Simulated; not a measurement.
# K6Te3Br18, r2SCAN: a self-consistent calculation at fixed positions

Program: an electronic-structure code (development build), plane waves with its own PAW datasets. The cell is a slab in vacuum. It was generated, and needn't be a real material.

## Input

Lengths are in Å, energies in eV and positions fractional. Keys for the starting density, mixing and convergence are left out.

```yaml
crystal:
  lattice:
    - [7.730912, 0.0, 0.0]
    - [-3.942134, 6.658398, 0.0]
    - [0.0, 0.0, 31.335797]
  atoms:
    - { symbol: K, position: [0.489023, 0.494679, 0.156256] }
    - { symbol: K, position: [0.806626, 0.153053, 0.354943] }
    - { symbol: K, position: [0.136937, 0.790116, 0.555277] }
    - { symbol: K, position: [0.85287, 0.167135, 0.052006] }
    - { symbol: K, position: [0.154334, 0.803299, 0.260822] }
    - { symbol: K, position: [0.45823, 0.447837, 0.451443] }
    - { symbol: Te, position: [0.166402, 0.839722, 0.099756] }
    - { symbol: Te, position: [0.510791, 0.498384, 0.29932] }
    - { symbol: Te, position: [0.823152, 0.146583, 0.505013] }
    - { symbol: Br, position: [0.348206, 0.158339, 0.053582] }
    - { symbol: Br, position: [0.650283, 0.814484, 0.254369] }
    - { symbol: Br, position: [0.983787, 0.475131, 0.459848] }
    - { symbol: Br, position: [0.970363, 0.969682, 0.154767] }
    - { symbol: Br, position: [0.303131, 0.635842, 0.349991] }
    - { symbol: Br, position: [0.638379, 0.311241, 0.556221] }
    - { symbol: Br, position: [0.989129, 0.507833, 0.146936] }
    - { symbol: Br, position: [0.306242, 0.159998, 0.360142] }
    - { symbol: Br, position: [0.641098, 0.793179, 0.55588] }
    - { symbol: Br, position: [0.350697, 0.667717, 0.047164] }
    - { symbol: Br, position: [0.630019, 0.295083, 0.254727] }
    - { symbol: Br, position: [0.975583, 0.982379, 0.453484] }
    - { symbol: Br, position: [0.480377, 0.971699, 0.151509] }
    - { symbol: Br, position: [0.833847, 0.644263, 0.348615] }
    - { symbol: Br, position: [0.171512, 0.312151, 0.558459] }
    - { symbol: Br, position: [0.840622, 0.674987, 0.053129] }
    - { symbol: Br, position: [0.172976, 0.334319, 0.256169] }
    - { symbol: Br, position: [0.48968, 0.974733, 0.455145] }
kpoints:
  mp_grid: { grid: [3, 3, 1], shift: [0.5, 0.5, 0.0] }
magnetization:
  spin_polarized: false
scf:
  occupations: { method: fermi_dirac }
  lower_state_search: "off"
hamiltonian:
  pseudopotentials: { kind: paw }
  xc: r2scan
basis:
  ecutwfc: 500
```

## Result

- Free energy: -80539.8900 eV per cell, -2982.9589 eV per atom (its zero depends on the PAW datasets)
- Energy extrapolated to zero smearing: -80539.8898 eV per cell
- Valence electrons: 228
- k-points at the start of the run: 5
- Spin: not polarised

Electrons near each atom are the smooth valence density's integral over a sphere (radii in Å: K 1.40, Te 1.40, Br 1.40). The spheres may overlap, only waves up to 11 Å⁻¹ are summed, and the values aren't ionic charges.

| Atom | Electrons |
|---|---|
| K 1 | 7.76 |
| K 2 | 7.76 |
| K 3 | 7.76 |
| K 4 | 7.76 |
| K 5 | 7.77 |
| K 6 | 7.77 |
| Te 7 | 13.84 |
| Te 8 | 13.87 |
| Te 9 | 13.75 |
| Br 10 | 6.10 |
| Br 11 | 6.11 |
| Br 12 | 6.09 |
| Br 13 | 6.03 |
| Br 14 | 6.05 |
| Br 15 | 6.02 |
| Br 16 | 6.09 |
| Br 17 | 6.04 |
| Br 18 | 6.03 |
| Br 19 | 6.01 |
| Br 20 | 6.09 |
| Br 21 | 6.06 |
| Br 22 | 6.09 |
| Br 23 | 6.08 |
| Br 24 | 6.02 |
| Br 25 | 6.09 |
| Br 26 | 6.10 |
| Br 27 | 6.05 |

Long-wave Fourier components of the smooth valence density, as the integral over the cell of the density times exp(-iG·r), in electrons:

| h k l | d, Å | Re | Im |
|---|---|---|---|
| 0 0 1 | 31.336 | -38.4 | -109 |
| 0 0 2 | 15.668 | 31.0 | -24.4 |
| 0 0 3 | 10.445 | -21.2 | -13.6 |
| 0 0 4 | 7.834 | 12.7 | -52.8 |
| 1 -1 0 | 6.719 | 1.72 | -0.58 |
| 0 1 0 | 6.658 | -0.79 | 1.63 |
| 1 0 0 | 6.652 | -1.92 | -1.16 |
| 1 -1 1 | 6.570 | -11.3 | -28.8 |
| 1 -1 -1 | 6.570 | 4.17 | -10.0 |
| 0 1 1 | 6.513 | 11.4 | 32.0 |
| 0 1 -1 | 6.513 | -3.91 | 12.0 |
| 1 0 1 | 6.507 | -3.06 | -8.26 |
| 1 0 -1 | 6.507 | 10.8 | -28.7 |
| 0 0 5 | 6.267 | -41.0 | 2.11 |

This state isn't known to be the ground state.
